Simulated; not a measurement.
# Na2Ge6C6, PBE: a self-consistent calculation at fixed positions

Program: an electronic-structure code (development build), plane waves with its own PAW datasets. The cell is a known structure type with other elements put in, then strained and with its atoms displaced. It was generated, and needn't be a real material.

## Input

Lengths are in Å, energies in eV and positions fractional. Keys for the starting density, mixing and convergence are left out.

```yaml
crystal:
  lattice:
    - [3.403385, -0.049569, 0.041416]
    - [-0.114874, 7.32434, -0.159903]
    - [0.117959, -0.196521, 9.803842]
  atoms:
    - { symbol: Na, position: [0.017501, 0.364392, 0.008813] }
    - { symbol: Na, position: [0.997666, 0.642311, 0.517474] }
    - { symbol: Ge, position: [0.522354, 0.198239, 0.4191] }
    - { symbol: Ge, position: [0.482627, 0.808539, 0.908924] }
    - { symbol: Ge, position: [0.969368, 0.707497, 0.228402] }
    - { symbol: Ge, position: [0.998395, 0.292456, 0.717725] }
    - { symbol: Ge, position: [0.054373, 0.000913, 0.145524] }
    - { symbol: Ge, position: [0.981069, 0.007145, 0.655963] }
    - { symbol: C, position: [0.009569, 0.239634, 0.281458] }
    - { symbol: C, position: [0.003092, 0.784723, 0.76384] }
    - { symbol: C, position: [0.480701, 0.069489, 0.011297] }
    - { symbol: C, position: [0.5152, 0.942315, 0.508216] }
    - { symbol: C, position: [0.514339, 0.633431, 0.074895] }
    - { symbol: C, position: [0.478604, 0.366587, 0.572621] }
kpoints:
  mp_grid: { grid: [5, 3, 2], shift: [0.5, 0.0, 0.5] }
magnetization:
  spin_polarized: false
scf:
  occupations: { method: fermi_dirac }
  lower_state_search: "off"
hamiltonian:
  pseudopotentials: { kind: paw }
  xc: pbe
basis:
  ecutwfc: 420
```

## Result

- Free energy: -30229.3612 eV per cell, -2159.2401 eV per atom (its zero depends on the PAW datasets)
- Energy extrapolated to zero smearing: -30229.2042 eV per cell
- Valence electrons: 126
- k-points at the start of the run: 15
- Spin: not polarised

Electrons near each atom are the smooth valence density's integral over a sphere (radii in Å: Na 1.40, Ge 1.40, C 1.06). The spheres may overlap, only waves up to 11 Å⁻¹ are summed, and the values aren't ionic charges.

| Atom | Electrons |
|---|---|
| Na 1 | 8.32 |
| Na 2 | 8.30 |
| Ge 3 | 13.26 |
| Ge 4 | 13.00 |
| Ge 5 | 12.81 |
| Ge 6 | 13.00 |
| Ge 7 | 13.11 |
| Ge 8 | 13.32 |
| C 9 | 3.41 |
| C 10 | 3.50 |
| C 11 | 3.47 |
| C 12 | 3.41 |
| C 13 | 3.40 |
| C 14 | 3.54 |

Long-wave Fourier components of the smooth valence density, as its integral over the cell times exp(-iG·r), in electrons:

| h k l | d, Å | Re | Im |
|---|---|---|---|
| 0 0 1 | 9.795 | -1.02 | 1.50 |
| 0 1 0 | 7.317 | 19.9 | -0.96 |
| 0 1 -1 | 5.982 | -5.48 | 13.6 |
| 0 1 1 | 5.749 | 7.09 | 15.9 |
| 0 0 2 | 4.898 | 0.79 | -16.2 |
| 0 1 -2 | 4.150 | -3.92 | 6.26 |
| 0 1 2 | 3.994 | -6.12 | -9.82 |
| 0 2 0 | 3.659 | -18.0 | 0.25 |
| 0 2 -1 | 3.475 | 21.9 | 14.9 |
| 1 0 0 | 3.401 | 28.7 | -0.86 |
| 0 2 1 | 3.382 | -16.6 | 15.5 |
| 0 0 3 | 3.265 | 1.36 | -0.44 |
| 1 0 1 | 3.237 | -0.98 | -4.62 |
| 1 0 -1 | 3.190 | 0.07 | -6.25 |

This state isn't known to be the ground state.
